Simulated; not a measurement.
# Ni2S2Pt, r2SCAN: a self-consistent calculation at fixed positions

Program: an electronic-structure code (development build), plane waves with its own PAW datasets. The cell is a known structure type with other elements put in, then strained and with its atoms displaced. It was generated, and needn't be a real material.

## Input

Lengths are in Å, energies in eV and positions fractional. Keys for the starting density, mixing and convergence are left out.

```yaml
crystal:
  lattice:
    - [0.069154, 3.609049, 0.035441]
    - [3.601811, 0.069154, -0.031824]
    - [1.889068, 1.779426, -5.985847]
  atoms:
    - { symbol: Ni, position: [0.774037, 0.250084, 0.492416], spin: 2.0 }
    - { symbol: Ni, position: [0.255267, 0.744192, 0.502752], spin: 2.0 }
    - { symbol: S, position: [0.349594, 0.369994, 0.279717] }
    - { symbol: S, position: [0.626251, 0.640121, 0.72284] }
    - { symbol: Pt, position: [0.014571, 0.989605, 0.996006] }
kpoints:
  mp_grid: { grid: [5, 5, 3], shift: [0.0, 0.0, 0.0] }
magnetization:
  spin_polarized: true
scf:
  occupations: { method: gaussian, width: 0.0548 }
hamiltonian:
  pseudopotentials: { kind: paw }
  xc: r2scan
basis:
  ecutwfc: 500
```

## Result

- Free energy: -26037.6226 eV per cell, -5207.5245 eV per atom (its zero depends on the PAW datasets)
- Energy extrapolated to zero smearing: -26037.6195 eV per cell
- Valence electrons: 66
- k-points at the start of the run: 38
- Spin: collinear
- Total spin moment of the cell: about 1.1 μB

Electrons near each atom are the smooth valence density's integral over a sphere (radii in Å: Ni 1.38, S 1.32, Pt 1.40). The spheres may overlap, only waves up to 11 Å⁻¹ are summed, and the values aren't ionic charges. The spin moments are the program's own, from other spheres that don't overlap.

| Atom | Electrons | Spin moment, μB |
|---|---|---|
| Ni 1 | 18.18 | 0.36 |
| Ni 2 | 18.18 | 0.36 |
| S 3 | 5.53 | 0.06 |
| S 4 | 5.48 | 0.07 |
| Pt 5 | 16.56 | 0.18 |

Long-wave Fourier components of the smooth valence density, as its integral over the cell times exp(-iG·r), in electrons:

| h k l | d, Å | Re | Im |
|---|---|---|---|
| 0 0 1 | 5.986 | -19.1 | -0.10 |
| 1 0 0 | 3.473 | 9.84 | -1.60 |
| 0 1 1 | 3.465 | 7.86 | 1.26 |
| 1 0 1 | 3.434 | 7.41 | -1.03 |
| 0 1 0 | 3.430 | 7.48 | 0.92 |
| 0 0 2 | 2.993 | 33.2 | 1.45 |
| 1 0 -1 | 2.703 | 11.0 | -0.59 |
| 0 1 2 | 2.697 | 14.6 | 1.02 |
| 1 0 2 | 2.649 | 12.9 | -0.18 |
| 0 1 -1 | 2.649 | 14.3 | 0.31 |
| 1 1 1 | 2.598 | -11.9 | 1.62 |
| 1 -1 0 | 2.500 | -12.1 | 1.68 |
| 1 1 0 | 2.385 | 31.8 | -2.03 |
| 1 1 2 | 2.382 | 31.7 | -0.88 |

This state isn't known to be the ground state.
